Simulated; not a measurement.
# Cu4Mg2, a composed functional: a self-consistent calculation at fixed positions

Program: an electronic-structure code (development build), plane waves with its own PAW datasets. The cell is strained, with displaced atoms. It was generated, and needn't be a real material.

## Input

Lengths are in Å, energies in eV and positions fractional. Keys for the starting density, mixing and convergence are left out.

```yaml
crystal:
  lattice:
    - [-0.044588, 3.45838, 3.467397]
    - [3.472653, -0.012471, 3.43528]
    - [3.515064, 3.468674, -0.054882]
  atoms:
    - { symbol: Cu, position: [0.003223, 0.026205, 0.931104] }
    - { symbol: Cu, position: [0.537973, 0.037351, 0.973439] }
    - { symbol: Cu, position: [0.976123, 0.994928, 0.473007] }
    - { symbol: Cu, position: [0.040992, 0.482763, 0.937861] }
    - { symbol: Mg, position: [0.384301, 0.385725, 0.348668] }
    - { symbol: Mg, position: [0.623241, 0.628457, 0.588431] }
kpoints:
  mp_grid: { grid: [3, 3, 3], shift: [0, 0, 0] }
magnetization:
  spin_polarized: false
scf:
  occupations: { method: fermi_dirac }
hamiltonian:
  pseudopotentials: { kind: paw }
  xc:
    exchange: pbe
    correlation: pbe
    exx: { coeff: 0.395, omega: 0.163 }
basis:
  ecutwfc: 420
```

## Result

The hybrid ran on the mesh above. Its free energy and density were then corrected to a 5×5×5 mesh, by adding the change that a PBE run showed between the two meshes.

- Free energy: -30343.3162 eV per cell, -5057.2194 eV per atom (its zero depends on the PAW datasets)
- Valence electrons: 96
- k-points at the start of the run: 14
- Spin: not polarised

Electrons near each atom are the smooth valence density's integral over a sphere (radii in Å: Cu 1.40, Mg 1.40). The spheres may overlap, only waves up to 11 Å⁻¹ are summed, and the values aren't ionic charges.

| Atom | Electrons |
|---|---|
| Cu 1 | 18.89 |
| Cu 2 | 18.88 |
| Cu 3 | 18.76 |
| Cu 4 | 18.81 |
| Mg 5 | 8.97 |
| Mg 6 | 8.99 |

Long-wave Fourier components of the smooth valence density, as its integral over the cell times exp(-iG·r), in electrons:

| h k l | d, Å | Re | Im |
|---|---|---|---|
| 0 0 1 | 4.069 | 18.5 | 10.8 |
| 1 0 0 | 4.053 | 20.7 | 2.10 |
| 0 1 0 | 4.004 | 20.5 | -7.20 |
| 1 1 1 | 3.985 | -20.7 | 0.74 |
| 0 1 1 | 3.515 | 2.47 | -7.42 |
| 1 1 0 | 3.478 | 2.23 | 9.34 |
| 1 0 1 | 3.470 | 0.38 | 4.70 |
| 1 0 -1 | 2.504 | 9.71 | -11.2 |
| 1 -1 0 | 2.470 | 13.6 | 8.55 |
| 1 1 2 | 2.469 | -14.1 | 4.83 |
| 0 1 -1 | 2.465 | 9.81 | -10.2 |
| 2 1 1 | 2.448 | -13.3 | -11.3 |
| 1 2 1 | 2.442 | -10.7 | 6.31 |
| 0 1 2 | 2.131 | 32.0 | 6.60 |

This state isn't known to be the ground state.
